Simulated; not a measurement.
# Au2, r2SCAN: a self-consistent calculation at fixed positions

Program: an electronic-structure code (development build), plane waves with its own PAW datasets. The cell is a known structure type with other elements put in, at an estimated volume. It was generated, and needn't be a real material.

## Input

Lengths are in Å, energies in eV and positions fractional. Keys for the starting density, mixing and convergence are left out.

```yaml
crystal:
  lattice:
    - [1.444376, 2.501731, 0.0]
    - [-1.444376, 2.501731, 0.0]
    - [0.0, 0.0, 4.640641]
  atoms:
    - { symbol: Au, position: [0.3333, 0.3334, 0.25] }
    - { symbol: Au, position: [0.6666, 0.6667, 0.75] }
kpoints:
  mp_grid: { grid: [7, 7, 4], shift: [0.0, 0.0, 0.0] }
magnetization:
  spin_polarized: false
scf:
  occupations: { method: tetrahedron }
  lower_state_search: "off"
hamiltonian:
  pseudopotentials: { kind: paw }
  xc: r2scan
basis:
  ecutwfc: 500
```

## Result

- Free energy: -26326.9785 eV per cell, -13163.4892 eV per atom (its zero depends on the PAW datasets)
- Valence electrons: 38
- k-points at the start of the run: 48
- Spin: not polarised

Electrons near each atom are the smooth valence density's integral over a sphere (radii in Å: Au 1.40). The spheres may overlap, only waves up to 11 Å⁻¹ are summed, and the values aren't ionic charges.

| Atom | Electrons |
|---|---|
| Au 1 | 17.92 |
| Au 2 | 17.92 |

Long-wave Fourier components of the smooth valence density, as its integral over the cell times exp(-iG·r), in electrons:

| h k l | d, Å | Re | Im |
|---|---|---|---|
| 0 1 0 | 2.502 | -9.73 | 0.00 |
| 1 0 0 | 2.502 | -9.73 | 0.00 |
| 1 1 0 | 2.502 | -9.73 | 0.00 |
| 0 0 2 | 2.320 | -17.7 | 0.00 |
| 0 1 1 | 2.202 | -14.3 | 0.00 |
| 0 1 -1 | 2.202 | 14.3 | 0.00 |
| 1 0 1 | 2.202 | -14.3 | 0.00 |
| 1 0 -1 | 2.202 | 14.3 | 0.00 |
| 1 1 1 | 2.202 | 14.3 | 0.00 |
| 1 1 -1 | 2.202 | -14.3 | 0.00 |
| 0 1 2 | 1.701 | 5.19 | 0.00 |
| 0 1 -2 | 1.701 | 5.19 | 0.00 |
| 1 0 2 | 1.701 | 5.19 | 0.00 |
| 1 0 -2 | 1.701 | 5.19 | 0.00 |

This state isn't known to be the ground state.
